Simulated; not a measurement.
# Zn2C3, r2SCAN: a self-consistent calculation at fixed positions

Program: an electronic-structure code (development build), plane waves with its own PAW datasets. The cell is a known structure type with other elements put in, then strained and with its atoms displaced. It was generated, and needn't be a real material.

## Input

Lengths are in Å, energies in eV and positions fractional. Keys for the starting density, mixing and convergence are left out.

```yaml
crystal:
  lattice:
    - [2.387488, 2.314291, 0.003419]
    - [2.392813, -2.319764, 0.008999]
    - [-1.226617, 0.007128, -4.746699]
  atoms:
    - { symbol: Zn, position: [0.793066, 0.837134, 0.212852] }
    - { symbol: Zn, position: [0.223338, 0.174862, 0.769052] }
    - { symbol: C, position: [0.272117, 0.274166, 0.266148] }
    - { symbol: C, position: [0.710045, 0.692112, 0.730099] }
    - { symbol: C, position: [0.441007, 0.500849, 0.514981] }
kpoints:
  mp_grid: { grid: [6, 6, 4], shift: [0.0, 0.5, 0.0] }
magnetization:
  spin_polarized: false
scf:
  occupations: { method: fermi_dirac }
  lower_state_search: "off"
hamiltonian:
  pseudopotentials: { kind: paw }
  xc: r2scan
basis:
  ecutwfc: 500
```

## Result

- Free energy: -7401.7050 eV per cell, -1480.3410 eV per atom (its zero depends on the PAW datasets)
- Energy extrapolated to zero smearing: -7401.6986 eV per cell
- Valence electrons: 36
- k-points at the start of the run: 72
- Spin: not polarised

Electrons near each atom are the smooth valence density's integral over a sphere (radii in Å: Zn 1.40, C 1.06). The spheres may overlap, only waves up to 11 Å⁻¹ are summed, and the values aren't ionic charges.

| Atom | Electrons |
|---|---|
| Zn 1 | 11.25 |
| Zn 2 | 11.35 |
| C 3 | 4.18 |
| C 4 | 4.21 |
| C 5 | 4.67 |

Long-wave Fourier components of the smooth valence density, as its integral over the cell times exp(-iG·r), in electrons:

| h k l | d, Å | Re | Im |
|---|---|---|---|
| 0 0 1 | 4.744 | -0.27 | 0.48 |
| 0 1 0 | 3.276 | 4.84 | -0.47 |
| 1 0 0 | 3.271 | 0.56 | -1.12 |
| 0 1 -1 | 2.957 | -5.92 | 1.92 |
| 1 0 -1 | 2.948 | -8.55 | 2.90 |
| 1 0 1 | 2.494 | 13.2 | 0.31 |
| 0 1 1 | 2.493 | 12.5 | -0.34 |
| 0 0 2 | 2.372 | -15.4 | -1.98 |
| 1 1 -1 | 2.323 | -13.7 | 0.81 |
| 1 -1 0 | 2.317 | 18.5 | 0.22 |
| 1 1 0 | 2.313 | -12.1 | 1.05 |
| 0 1 -2 | 2.111 | -11.4 | 1.30 |
| 1 0 -2 | 2.105 | -8.39 | 0.50 |
| 1 -1 1 | 2.084 | 4.57 | -0.05 |

This state isn't known to be the ground state.
